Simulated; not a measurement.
# Na2As4In2Rb4, a composed functional: a self-consistent calculation at fixed positions

Program: an electronic-structure code (development build), plane waves with its own PAW datasets. The cell is a known structure type with other elements put in, at an estimated volume, with no exact symmetry. It was generated, and needn't be a real material.

## Input

Lengths are in Å, energies in eV and positions fractional. Keys for the starting density, mixing and convergence are left out.

```yaml
crystal:
  lattice:
    - [0.01940626, -0.01984251, 6.97701417]
    - [6.84461392, -0.00815664, 0.01937201]
    - [3.40339538, 7.76058412, -3.50118332]
  atoms:
    - { symbol: Na, position: [0.19079, 0.065908, 0.947404] }
    - { symbol: Na, position: [0.735997, 0.028701, 0.987254] }
    - { symbol: As, position: [0.587231, 0.579222, 0.241762] }
    - { symbol: As, position: [0.372244, 0.39777, 0.776957] }
    - { symbol: As, position: [0.889142, 0.819644, 0.772231] }
    - { symbol: As, position: [0.058271, 0.170937, 0.173952] }
    - { symbol: In, position: [0.760368, 0.471276, 0.024047] }
    - { symbol: In, position: [0.227748, 0.516462, 0.047055] }
    - { symbol: Rb, position: [0.8262, 0.395189, 0.634937] }
    - { symbol: Rb, position: [0.17885, 0.517627, 0.411082] }
    - { symbol: Rb, position: [0.626429, 0.0872, 0.348395] }
    - { symbol: Rb, position: [0.325131, 0.933083, 0.647216] }
kpoints:
  mp_grid: { grid: [3, 3, 3], shift: [0.5, 0.0, 0.0] }
magnetization:
  spin_polarized: false
scf:
  occupations: { method: fermi_dirac }
  lower_state_search: "off"
hamiltonian:
  pseudopotentials: { kind: paw }
  xc: { exchange: { pbe: 0.75, rpbe: 0.25 }, correlation: lyp }
basis:
  ecutwfc: 420
```

## Result

- Free energy: -46677.4281 eV per cell, -3889.7857 eV per atom (its zero depends on the PAW datasets)
- Energy extrapolated to zero smearing: -46677.4252 eV per cell
- Valence electrons: 140
- k-points at the start of the run: 14
- Spin: not polarised

Electrons near each atom are the smooth valence density's integral over a sphere (radii in Å: Na 1.40, As 1.40, In 1.40, Rb 1.40). The spheres may overlap, only waves up to 11 Å⁻¹ are summed, and the values aren't ionic charges.

| Atom | Electrons |
|---|---|
| Na 1 | 8.34 |
| Na 2 | 8.33 |
| As 3 | 14.04 |
| As 4 | 14.02 |
| As 5 | 13.96 |
| As 6 | 14.17 |
| In 7 | 11.46 |
| In 8 | 11.46 |
| Rb 9 | 7.50 |
| Rb 10 | 7.51 |
| Rb 11 | 7.50 |
| Rb 12 | 7.47 |

Long-wave Fourier components of the smooth valence density, as its integral over the cell times exp(-iG·r), in electrons:

| h k l | d, Å | Re | Im |
|---|---|---|---|
| 0 0 1 | 7.755 | 30.1 | 1.20 |
| 1 0 -1 | 6.376 | 4.33 | -2.86 |
| 1 0 0 | 6.349 | 4.64 | 0.40 |
| 0 1 0 | 6.267 | -17.5 | -11.3 |
| 0 1 1 | 6.256 | -11.6 | 1.16 |
| 1 1 0 | 4.900 | 4.92 | 0.98 |
| 1 -1 -1 | 4.872 | -1.55 | 0.22 |
| 1 0 -2 | 4.165 | 9.35 | 6.69 |
| 1 1 -1 | 4.153 | 29.2 | 3.61 |
| 1 0 1 | 4.142 | 12.9 | 4.24 |
| 1 1 1 | 4.131 | -21.5 | -9.45 |
| 0 1 -1 | 4.130 | 6.31 | -14.8 |
| 1 -1 -2 | 4.130 | -38.7 | -0.76 |
| 1 -1 0 | 4.121 | 24.8 | 6.24 |

This state isn't known to be the ground state.
